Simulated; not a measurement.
# H6Cs2Be2, PBE: a self-consistent calculation at fixed positions

Program: an electronic-structure code (development build), plane waves with its own PAW datasets. The cell is strained, with displaced atoms. It was generated, and needn't be a real material.

## Input

Lengths are in Å, energies in eV and positions fractional. Keys for the starting density, mixing and convergence are left out.

```yaml
crystal:
  lattice:
    - [5.058687, 0.069595, -0.066362]
    - [0.081051, 6.015962, -0.104572]
    - [-2.499375, -0.164513, 7.583708]
  atoms:
    - { symbol: H, position: [0.925605, 0.254868, 0.651528] }
    - { symbol: H, position: [0.108958, 0.741181, 0.366262] }
    - { symbol: Cs, position: [0.206812, 0.764778, 0.777038] }
    - { symbol: Cs, position: [0.831677, 0.23746, 0.228945] }
    - { symbol: H, position: [0.705523, 0.444515, 0.8341] }
    - { symbol: H, position: [0.287765, 0.957088, 0.180129] }
    - { symbol: H, position: [0.30223, 0.532995, 0.159878] }
    - { symbol: H, position: [0.70588, 0.045751, 0.834801] }
    - { symbol: Be, position: [0.77289, 0.261089, 0.762281] }
    - { symbol: Be, position: [0.228889, 0.767146, 0.238227] }
kpoints:
  mp_grid: { grid: [4, 3, 3], shift: [0.0, 0.0, 0.5] }
magnetization:
  spin_polarized: false
scf:
  occupations: { method: fermi_dirac }
  lower_state_search: "off"
hamiltonian:
  pseudopotentials: { kind: paw }
  xc: pbe
basis:
  ecutwfc: 420
```

## Result

- Free energy: -11623.0708 eV per cell, -1162.3071 eV per atom (its zero depends on the PAW datasets)
- Energy extrapolated to zero smearing: -11623.0708 eV per cell
- Valence electrons: 28
- k-points at the start of the run: 19
- Spin: not polarised

Electrons near each atom are the smooth valence density's integral over a sphere (radii in Å: H 0.66, Cs 1.40, Be 1.31). The spheres may overlap, only waves up to 11 Å⁻¹ are summed, and the values aren't ionic charges.

| Atom | Electrons |
|---|---|
| H 1 | 0.72 |
| H 2 | 0.71 |
| Cs 3 | 6.68 |
| Cs 4 | 6.68 |
| H 5 | 0.73 |
| H 6 | 0.73 |
| H 7 | 0.64 |
| H 8 | 0.66 |
| Be 9 | 2.29 |
| Be 10 | 2.20 |

Long-wave Fourier components of the smooth valence density, as its integral over the cell times exp(-iG·r), in electrons:

| h k l | d, Å | Re | Im |
|---|---|---|---|
| 0 0 1 | 7.547 | 3.23 | 0.03 |
| 0 1 0 | 6.012 | 1.06 | -0.18 |
| 1 0 -1 | 4.808 | -4.67 | 1.01 |
| 1 0 0 | 4.783 | 5.18 | -0.69 |
| 0 1 -1 | 4.783 | 6.29 | 0.14 |
| 0 1 1 | 4.626 | -5.94 | -0.12 |
| 1 1 -1 | 3.824 | 2.85 | -0.25 |
| 0 0 2 | 3.773 | -12.5 | 0.48 |
| 1 1 0 | 3.770 | 12.0 | -1.30 |
| 1 -1 0 | 3.716 | -11.2 | 0.83 |
| 1 -1 -1 | 3.689 | -3.60 | 0.61 |
| 1 0 -2 | 3.582 | -3.01 | 0.49 |
| 1 0 1 | 3.552 | 0.80 | -0.73 |
| 0 1 -2 | 3.247 | 1.93 | 0.20 |

This state isn't known to be the ground state.
